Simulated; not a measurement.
# I6Si2, PBE with spin-orbit coupling: a self-consistent calculation at fixed positions

Program: an electronic-structure code (development build), plane waves with its own PAW datasets. The cell is strained, with displaced atoms. It was generated, and needn't be a real material.

## Input

Lengths are in Å, energies in eV and positions fractional. Keys for the starting density, mixing and convergence are left out.

```yaml
crystal:
  lattice:
    - [6.942083, -0.066277, -0.037048]
    - [-3.528439, 6.110035, -0.018304]
    - [-3.528574, 2.014694, 7.273669]
  atoms:
    - { symbol: I, position: [0.388865, 0.241184, 0.248709] }
    - { symbol: I, position: [0.743931, 0.894832, 0.262963] }
    - { symbol: I, position: [0.087052, 0.587483, 0.261413] }
    - { symbol: I, position: [0.602847, 0.766393, 0.744361] }
    - { symbol: I, position: [0.239217, 0.08233, 0.750388] }
    - { symbol: I, position: [0.923219, 0.401605, 0.755664] }
    - { symbol: Si, position: [0.051196, 0.960404, 0.148846] }
    - { symbol: Si, position: [0.952252, 0.04385, 0.852351] }
kpoints:
  mp_grid: { grid: [3, 3, 3], shift: [0.5, 0.0, 0.0] }
magnetization:
  noncollinear: true
  spin_orbit: true
scf:
  occupations: { method: fermi_dirac, width: 0.0155 }
hamiltonian:
  pseudopotentials: { kind: paw_fr }
  xc: pbe
basis:
  ecutwfc: 420
```

## Result

- Free energy: -46369.1611 eV per cell, -5796.1451 eV per atom (its zero depends on the PAW datasets)
- Energy extrapolated to zero smearing: -46369.1611 eV per cell
- Valence electrons: 110
- k-points at the start of the run: 14
- Spin: spinor wavefunctions, with every site's spin moment under 0.01 μB

Electrons near each atom are the smooth valence density's integral over a sphere (radii in Å: I 1.40, Si 1.40). The spheres may overlap, only waves up to 11 Å⁻¹ are summed, and the values aren't ionic charges.

| Atom | Electrons |
|---|---|
| I 1 | 15.22 |
| I 2 | 15.12 |
| I 3 | 15.11 |
| I 4 | 15.20 |
| I 5 | 15.18 |
| I 6 | 15.16 |
| Si 7 | 3.87 |
| Si 8 | 4.02 |

Long-wave Fourier components of the smooth valence density, as its integral over the cell times exp(-iG·r), in electrons:

| h k l | d, Å | Re | Im |
|---|---|---|---|
| 0 0 1 | 7.267 | 1.64 | 0.04 |
| 0 1 0 | 5.871 | 7.51 | 0.80 |
| 1 -1 -1 | 5.859 | 7.01 | 0.08 |
| 1 0 0 | 5.743 | 8.22 | -1.41 |
| 1 -1 0 | 5.300 | 7.90 | 2.39 |
| 0 1 1 | 5.279 | 6.56 | 0.12 |
| 1 0 -1 | 5.276 | 7.31 | -2.32 |
| 0 1 -1 | 4.082 | -1.75 | -4.02 |
| 1 -1 -2 | 4.064 | -1.18 | 0.08 |
| 1 0 1 | 3.997 | -1.81 | 0.59 |
| 0 0 2 | 3.633 | -70.4 | 3.45 |
| 1 0 -2 | 3.549 | -1.24 | -1.66 |
| 1 -1 1 | 3.537 | -1.81 | -2.29 |
| 1 -2 -1 | 3.528 | -32.0 | 0.59 |

This state isn't known to be the ground state.
